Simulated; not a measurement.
# Ag3Tb3Ge3, PBE: a self-consistent calculation at fixed positions

Program: an electronic-structure code (development build), plane waves with its own PAW datasets. The cell is strained, with displaced atoms. It was generated, and needn't be a real material.

## Input

Lengths are in Å, energies in eV and positions fractional. Keys for the starting density, mixing and convergence are left out.

```yaml
crystal:
  lattice:
    - [7.195198, 0.142373, -0.210655]
    - [-3.4743, 6.254956, 0.040119]
    - [-0.121922, -0.04358, 3.997812]
  atoms:
    - { symbol: Ag, position: [0.001059, 0.987441, 0.031733] }
    - { symbol: Tb, position: [0.569683, 0.984555, 0.035625] }
    - { symbol: Tb, position: [0.416896, 0.429958, 0.973021] }
    - { symbol: Tb, position: [0.010789, 0.591592, 0.982711] }
    - { symbol: Ge, position: [0.236949, 0.001202, 0.498168] }
    - { symbol: Ge, position: [0.760659, 0.755342, 0.460765] }
    - { symbol: Ge, position: [0.995014, 0.240367, 0.470768] }
    - { symbol: Ag, position: [0.300343, 0.641715, 0.512825] }
    - { symbol: Ag, position: [0.674377, 0.365, 0.480213] }
kpoints:
  mp_grid: { grid: [3, 3, 5], shift: [0.5, 0.0, 0.0] }
magnetization:
  spin_polarized: false
scf:
  occupations: { method: fermi_dirac }
  lower_state_search: "off"
hamiltonian:
  pseudopotentials: { kind: paw }
  xc: pbe
basis:
  ecutwfc: 420
```

## Result

- Free energy: -65475.1600 eV per cell, -7275.0178 eV per atom (its zero depends on the PAW datasets)
- Energy extrapolated to zero smearing: -65473.9234 eV per cell
- Valence electrons: 156
- k-points at the start of the run: 23
- Spin: not polarised

Electrons near each atom are the smooth valence density's integral over a sphere (radii in Å: Ag 1.40, Tb 1.40, Ge 1.40). The spheres may overlap, only waves up to 11 Å⁻¹ are summed, and the values aren't ionic charges.

| Atom | Electrons |
|---|---|
| Ag 1 | 18.40 |
| Tb 2 | 16.92 |
| Tb 3 | 16.97 |
| Tb 4 | 17.02 |
| Ge 5 | 12.99 |
| Ge 6 | 13.02 |
| Ge 7 | 12.94 |
| Ag 8 | 18.37 |
| Ag 9 | 18.27 |

Long-wave Fourier components of the smooth valence density, as its integral over the cell times exp(-iG·r), in electrons:

| h k l | d, Å | Re | Im |
|---|---|---|---|
| 1 0 0 | 6.350 | 5.66 | -3.12 |
| 0 1 0 | 6.322 | -3.63 | 5.33 |
| 1 -1 0 | 6.144 | 3.44 | -1.66 |
| 0 0 1 | 3.992 | -6.55 | -7.71 |
| 1 1 0 | 3.697 | 17.0 | 5.74 |
| 2 -1 0 | 3.591 | 17.0 | -0.80 |
| 1 -2 0 | 3.575 | 14.9 | 4.75 |
| 1 0 -1 | 3.478 | -4.73 | 1.16 |
| 1 -1 -1 | 3.412 | 4.37 | 3.63 |
| 0 1 -1 | 3.405 | 10.9 | 12.1 |
| 0 1 1 | 3.346 | 9.13 | -4.86 |
| 1 0 1 | 3.289 | 9.97 | -3.29 |
| 1 -1 1 | 3.286 | 6.04 | -0.18 |
| 2 0 0 | 3.175 | 10.9 | -3.22 |

This state isn't known to be the ground state.
